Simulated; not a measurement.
# Li2Nb4O8, a composed functional: a self-consistent calculation at fixed positions

Program: an electronic-structure code (development build), plane waves with its own PAW datasets. The cell is a known structure type with other elements put in, then strained and with its atoms displaced. It was generated, and needn't be a real material.

## Input

Lengths are in Å, energies in eV and positions fractional. Keys for the starting density, mixing and convergence are left out.

```yaml
crystal:
  lattice:
    - [-0.0447, 4.315424, 4.505863]
    - [4.171086, 0.027188, 4.433975]
    - [4.213618, 4.286067, -0.015343]
  atoms:
    - { symbol: Li, position: [0.000157, 0.000846, 0.996504] }
    - { symbol: Li, position: [0.252287, 0.252017, 0.24908] }
    - { symbol: Nb, position: [0.633163, 0.629037, 0.615864] }
    - { symbol: Nb, position: [0.126462, 0.628546, 0.623958] }
    - { symbol: Nb, position: [0.631009, 0.628904, 0.122054] }
    - { symbol: Nb, position: [0.633858, 0.111374, 0.625214] }
    - { symbol: O, position: [0.384506, 0.390607, 0.396509] }
    - { symbol: O, position: [0.41985, 0.859938, 0.857779] }
    - { symbol: O, position: [0.388884, 0.384443, 0.83306] }
    - { symbol: O, position: [0.862076, 0.423772, 0.858041] }
    - { symbol: O, position: [0.829608, 0.392247, 0.387233] }
    - { symbol: O, position: [0.860847, 0.871329, 0.862638] }
    - { symbol: O, position: [0.388653, 0.823719, 0.393917] }
    - { symbol: O, position: [0.862274, 0.863927, 0.418102] }
kpoints:
  mp_grid: { grid: [4, 4, 4], shift: [0.0, 0.5, 0.0] }
magnetization:
  spin_polarized: false
scf:
  occupations: { method: cold, width: 0.0448 }
  lower_state_search: "off"
hamiltonian:
  pseudopotentials: { kind: paw }
  xc: { exchange: b88, correlation: lda }
basis:
  ecutwfc: 420
```

## Result

- Free energy: -23488.7597 eV per cell, -1677.7686 eV per atom (its zero depends on the PAW datasets)
- Energy extrapolated to zero smearing: -23488.7598 eV per cell
- Valence electrons: 106
- k-points at the start of the run: 32
- Spin: not polarised

Electrons near each atom are the smooth valence density's integral over a sphere (radii in Å: Li 1.40, Nb 1.40, O 0.95). The spheres may overlap, only waves up to 11 Å⁻¹ are summed, and the values aren't ionic charges.

| Atom | Electrons |
|---|---|
| Li 1 | 3.01 |
| Li 2 | 2.92 |
| Nb 3 | 12.07 |
| Nb 4 | 12.06 |
| Nb 5 | 12.06 |
| Nb 6 | 12.16 |
| O 7 | 5.85 |
| O 8 | 5.86 |
| O 9 | 5.83 |
| O 10 | 5.87 |
| O 11 | 5.88 |
| O 12 | 5.86 |
| O 13 | 5.89 |
| O 14 | 5.91 |

Long-wave Fourier components of the smooth valence density, as its integral over the cell times exp(-iG·r), in electrons:

| h k l | d, Å | Re | Im |
|---|---|---|---|
| 1 0 0 | 5.046 | -14.8 | 16.6 |
| 0 0 1 | 5.002 | -16.3 | 15.9 |
| 1 1 1 | 4.978 | -16.1 | -15.7 |
| 0 1 0 | 4.938 | -14.6 | 16.8 |
| 1 1 0 | 4.477 | -1.07 | 0.34 |
| 1 0 1 | 4.287 | 0.07 | 0.04 |
| 0 1 1 | 4.214 | 0.07 | 0.17 |
| 2 1 1 | 3.116 | 4.71 | 0.07 |
| 1 0 -1 | 3.100 | 4.79 | -0.17 |
| 0 1 -1 | 3.076 | 4.93 | -1.69 |
| 1 2 1 | 3.038 | 4.90 | -0.55 |
| 1 -1 0 | 3.006 | 5.11 | 1.03 |
| 1 1 2 | 3.005 | 4.89 | 0.95 |
| 2 1 0 | 2.698 | 10.6 | 8.39 |

This state isn't known to be the ground state.
